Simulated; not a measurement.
# Cs2YCl6Na, r2SCAN with spin-orbit coupling: a self-consistent calculation at fixed positions

Program: an electronic-structure code (development build), plane waves with its own PAW datasets. The cell is strained, with displaced atoms. It was generated, and needn't be a real material.

## Input

Lengths are in Å, energies in eV and positions fractional. Keys for the starting density, mixing and convergence are left out.

```yaml
crystal:
  lattice:
    - [0.00043, 5.249849, 5.249068]
    - [5.251732, -0.001398, 5.250897]
    - [5.250172, 5.250118, 0.000162]
  atoms:
    - { symbol: Cs, position: [0.246212, 0.241056, 0.246465] }
    - { symbol: Cs, position: [0.734987, 0.753496, 0.766139] }
    - { symbol: "Y", position: [0.016655, 0.985932, 0.980958] }
    - { symbol: Cl, position: [0.762654, 0.256821, 0.235122] }
    - { symbol: Cl, position: [0.239608, 0.749278, 0.253249] }
    - { symbol: Cl, position: [0.227419, 0.775656, 0.749402] }
    - { symbol: Cl, position: [0.749782, 0.240812, 0.749841] }
    - { symbol: Cl, position: [0.25665, 0.234474, 0.752449] }
    - { symbol: Cl, position: [0.76376, 0.737009, 0.256537] }
    - { symbol: Na, position: [0.511247, 0.505648, 0.473019] }
kpoints:
  mp_grid: { grid: [3, 3, 3], shift: [0.0, 0.0, 0.0] }
magnetization:
  noncollinear: true
  spin_orbit: true
scf:
  occupations: { method: fermi_dirac }
hamiltonian:
  pseudopotentials: { kind: paw_fr }
  xc: r2scan
basis:
  ecutwfc: 500
```

## Result

- Free energy: -23212.9167 eV per cell, -2321.2917 eV per atom (its zero depends on the PAW datasets)
- Energy extrapolated to zero smearing: -23212.9167 eV per cell
- Valence electrons: 80
- k-points at the start of the run: 14
- Spin: spinor wavefunctions, with every site's spin moment under 0.01 μB

Electrons near each atom are the smooth valence density's integral over a sphere (radii in Å: Cs 1.40, Y 1.40, Cl 1.28, Na 1.40). The spheres may overlap, only waves up to 11 Å⁻¹ are summed, and the values aren't ionic charges.

| Atom | Electrons |
|---|---|
| Cs 1 | 6.68 |
| Cs 2 | 6.68 |
| Y 3 | 8.96 |
| Cl 4 | 6.27 |
| Cl 5 | 6.28 |
| Cl 6 | 6.35 |
| Cl 7 | 6.27 |
| Cl 8 | 6.28 |
| Cl 9 | 6.28 |
| Na 10 | 8.39 |

Long-wave Fourier components of the smooth valence density, as the integral over the cell of the density times exp(-iG·r), in electrons:

| h k l | d, Å | Re | Im |
|---|---|---|---|
| 0 1 0 | 6.064 | 2.18 | 0.91 |
| 1 1 1 | 6.062 | 0.05 | 0.27 |
| 0 0 1 | 6.062 | 1.69 | -0.42 |
| 1 0 0 | 6.062 | 2.07 | -0.22 |
| 0 1 1 | 5.251 | 15.2 | 4.57 |
| 1 0 1 | 5.251 | 15.1 | 0.24 |
| 1 1 0 | 5.250 | 15.2 | -2.25 |
| 1 2 1 | 3.713 | 12.8 | 3.03 |
| 1 -1 0 | 3.713 | 12.9 | -3.78 |
| 0 1 -1 | 3.713 | 12.7 | -4.01 |
| 1 1 2 | 3.712 | 12.5 | 2.17 |
| 2 1 1 | 3.712 | 12.9 | 0.62 |
| 1 0 -1 | 3.712 | 12.6 | -1.48 |
| 0 2 1 | 3.167 | -2.96 | 1.28 |

This state isn't known to be the ground state.
